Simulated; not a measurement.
# Cd2F4, PBE: a self-consistent calculation at fixed positions

Program: an electronic-structure code (development build), plane waves with its own PAW datasets. The cell is a stack of two films. It was generated, and needn't be a real material.

## Input

Lengths are in Å, energies in eV and positions fractional. Keys for the starting density, mixing and convergence are left out.

```yaml
crystal:
  lattice:
    - [3.60758, 0.008894, -0.071724]
    - [1.811493, 3.27976, -0.047668]
    - [-0.129672, -0.024646, 6.608327]
  atoms:
    - { symbol: Cd, position: [0.876022, 0.532463, 0.229169] }
    - { symbol: F, position: [0.139905, 0.904764, 0.315008] }
    - { symbol: F, position: [0.507161, 0.212861, 0.119576] }
    - { symbol: Cd, position: [0.12278, 0.451226, 0.701728] }
    - { symbol: F, position: [0.472893, 0.809504, 0.805004] }
    - { symbol: F, position: [0.799599, 0.133037, 0.604201] }
kpoints:
  mp_grid: { grid: [6, 6, 3], shift: [0.0, 0.5, 0.5] }
magnetization:
  spin_polarized: false
scf:
  occupations: { method: gaussian, width: 0.2193 }
  lower_state_search: "off"
hamiltonian:
  pseudopotentials: { kind: paw }
  xc: pbe
total_charge: -2
basis:
  ecutwfc: 420
```

## Result

- Free energy: -19718.8668 eV per cell, -3286.4778 eV per atom (its zero depends on the PAW datasets)
- Energy extrapolated to zero smearing: -19718.8452 eV per cell
- Valence electrons: 70
- k-points at the start of the run: 54
- Spin: not polarised

Electrons near each atom are the smooth valence density's integral over a sphere (radii in Å: Cd 1.40, F 0.96). The spheres may overlap, only waves up to 11 Å⁻¹ are summed, and the values aren't ionic charges.

| Atom | Electrons |
|---|---|
| Cd 1 | 19.11 |
| F 2 | 6.83 |
| F 3 | 6.80 |
| Cd 4 | 19.07 |
| F 5 | 6.80 |
| F 6 | 6.81 |

Long-wave Fourier components of the smooth valence density, as its integral over the cell times exp(-iG·r), in electrons:

| h k l | d, Å | Re | Im |
|---|---|---|---|
| 0 0 1 | 6.604 | -3.89 | -1.02 |
| 0 0 2 | 3.302 | -31.9 | -15.2 |
| 0 1 0 | 3.275 | -15.6 | -2.64 |
| 1 1 0 | 3.165 | -15.9 | -0.55 |
| 1 0 0 | 3.152 | 14.0 | 0.41 |
| 0 1 -1 | 2.943 | -4.36 | 1.46 |
| 0 1 1 | 2.926 | 2.43 | 1.29 |
| 1 1 -1 | 2.897 | 1.92 | 0.58 |
| 1 0 -1 | 2.880 | -22.0 | 5.12 |
| 1 1 1 | 2.812 | -11.6 | -4.07 |
| 1 0 1 | 2.811 | 1.86 | -2.34 |
| 0 1 -2 | 2.334 | 29.9 | -14.4 |
| 1 1 -2 | 2.330 | 4.14 | -0.48 |
| 0 1 2 | 2.317 | 2.09 | 2.78 |

This state isn't known to be the ground state.
